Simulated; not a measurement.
# K2Ge2Al2, r2SCAN: a self-consistent calculation at fixed positions

Program: an electronic-structure code (development build), plane waves with its own PAW datasets. The cell is a known structure type with other elements put in, at an estimated volume. It was generated, and needn't be a real material.

## Input

Lengths are in Å, energies in eV and positions fractional. Keys for the starting density, mixing and convergence are left out.

```yaml
crystal:
  lattice:
    - [4.508551, 0.0, 0.0]
    - [0.0, 4.508551, 0.0]
    - [0.0, 0.0, 8.041549]
  atoms:
    - { symbol: K, position: [0.25, 0.25, 0.618] }
    - { symbol: K, position: [0.75, 0.75, 0.382] }
    - { symbol: Ge, position: [0.25, 0.25, 0.217] }
    - { symbol: Ge, position: [0.75, 0.75, 0.783] }
    - { symbol: Al, position: [0.75, 0.25, 0.0] }
    - { symbol: Al, position: [0.25, 0.75, 0.0] }
kpoints:
  mp_grid: { grid: [4, 4, 3], shift: [0.0, 0.0, 0.5] }
magnetization:
  spin_polarized: false
scf:
  occupations: { method: fermi_dirac }
  lower_state_search: "off"
hamiltonian:
  pseudopotentials: { kind: paw }
  xc: r2scan
basis:
  ecutwfc: 500
```

## Result

- Free energy: -12772.3073 eV per cell, -2128.7179 eV per atom (its zero depends on the PAW datasets)
- Energy extrapolated to zero smearing: -12772.2787 eV per cell
- Valence electrons: 52
- k-points at the start of the run: 12
- Spin: not polarised

Electrons near each atom are the smooth valence density's integral over a sphere (radii in Å: K 1.40, Ge 1.40, Al 1.40). The spheres may overlap, only waves up to 11 Å⁻¹ are summed, and the values aren't ionic charges.

| Atom | Electrons |
|---|---|
| K 1 | 7.86 |
| K 2 | 7.86 |
| Ge 3 | 12.84 |
| Ge 4 | 12.84 |
| Al 5 | 1.74 |
| Al 6 | 1.74 |

Long-wave Fourier components of the smooth valence density, as its integral over the cell times exp(-iG·r), in electrons:

| h k l | d, Å | Re | Im |
|---|---|---|---|
| 0 0 1 | 8.041 | -1.60 | 0.00 |
| 0 0 2 | 4.021 | -17.4 | 0.00 |
| 0 1 1 | 3.933 | -13.6 | 0.00 |
| 0 1 -1 | 3.933 | 13.6 | 0.00 |
| 1 0 1 | 3.933 | -13.6 | 0.00 |
| 1 0 -1 | 3.933 | 13.6 | 0.00 |
| 1 1 0 | 3.188 | -29.6 | 0.00 |
| 1 -1 0 | 3.188 | 29.6 | 0.00 |
| 0 1 2 | 3.001 | -17.8 | 0.00 |
| 0 1 -2 | 3.001 | 17.8 | 0.00 |
| 1 0 2 | 3.001 | -17.8 | 0.00 |
| 1 0 -2 | 3.001 | 17.8 | 0.00 |
| 1 1 1 | 2.964 | 4.33 | 0.00 |
| 1 1 -1 | 2.964 | 4.33 | 0.00 |

This state isn't known to be the ground state.
